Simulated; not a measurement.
# Mg2Mo2N4, PBE: a self-consistent calculation at fixed positions

Program: an electronic-structure code (development build), plane waves with its own PAW datasets. The cell is strained, with displaced atoms. It was generated, and needn't be a real material.

## Input

Lengths are in Å, energies in eV and positions fractional. Keys for the starting density, mixing and convergence are left out.

```yaml
crystal:
  lattice:
    - [2.930299, 0.021904, -0.007234]
    - [-1.446175, 2.527971, -0.003656]
    - [-0.026221, -0.03044, 10.555673]
  atoms:
    - { symbol: Mg, position: [0.997055, 0.046054, 0.996312] }
    - { symbol: Mg, position: [0.032531, 0.034784, 0.507288] }
    - { symbol: Mo, position: [0.352594, 0.73797, 0.771553] }
    - { symbol: Mo, position: [0.658966, 0.325537, 0.260388] }
    - { symbol: "N", position: [0.354259, 0.665131, 0.137193] }
    - { symbol: "N", position: [0.615718, 0.290526, 0.643603] }
    - { symbol: "N", position: [0.335134, 0.665729, 0.37843] }
    - { symbol: "N", position: [0.672863, 0.346584, 0.858266] }
kpoints:
  mp_grid: { grid: [7, 7, 2], shift: [0.5, 0.5, 0.0] }
magnetization:
  spin_polarized: false
scf:
  occupations: { method: fermi_dirac }
  lower_state_search: "off"
hamiltonian:
  pseudopotentials: { kind: paw }
  xc: pbe
basis:
  ecutwfc: 420
```

## Result

- Free energy: -15300.0676 eV per cell, -1912.5085 eV per atom (its zero depends on the PAW datasets)
- Energy extrapolated to zero smearing: -15300.0565 eV per cell
- Valence electrons: 68
- k-points at the start of the run: 50
- Spin: not polarised

Electrons near each atom are the smooth valence density's integral over a sphere (radii in Å: Mg 1.40, Mo 1.40, N 1.02). The spheres may overlap, only waves up to 11 Å⁻¹ are summed, and the values aren't ionic charges.

| Atom | Electrons |
|---|---|
| Mg 1 | 9.51 |
| Mg 2 | 9.61 |
| Mo 3 | 13.92 |
| Mo 4 | 13.21 |
| N 5 | 4.98 |
| N 6 | 5.00 |
| N 7 | 5.07 |
| N 8 | 5.41 |

Long-wave Fourier components of the smooth valence density, as the integral over the cell of the density times exp(-iG·r), in electrons:

| h k l | d, Å | Re | Im |
|---|---|---|---|
| 0 0 1 | 10.555 | 0.61 | 1.12 |
| 0 0 2 | 5.278 | -7.17 | 4.10 |
| 0 0 3 | 3.518 | -2.40 | 0.57 |
| 0 0 4 | 2.639 | 13.8 | -4.43 |
| 1 0 0 | 2.554 | -1.18 | -1.29 |
| 0 1 0 | 2.539 | 3.96 | -2.83 |
| 1 -1 0 | 2.522 | -0.25 | 0.89 |
| 1 0 -1 | 2.487 | -2.93 | 1.54 |
| 1 0 1 | 2.479 | 3.42 | 0.87 |
| 0 1 -1 | 2.471 | 3.26 | -2.22 |
| 0 1 1 | 2.465 | -4.27 | 3.79 |
| 1 -1 -1 | 2.453 | 1.12 | 4.04 |
| 1 -1 1 | 2.452 | -2.04 | 1.28 |
| 1 0 -2 | 2.306 | 19.2 | -1.56 |

This state isn't known to be the ground state.
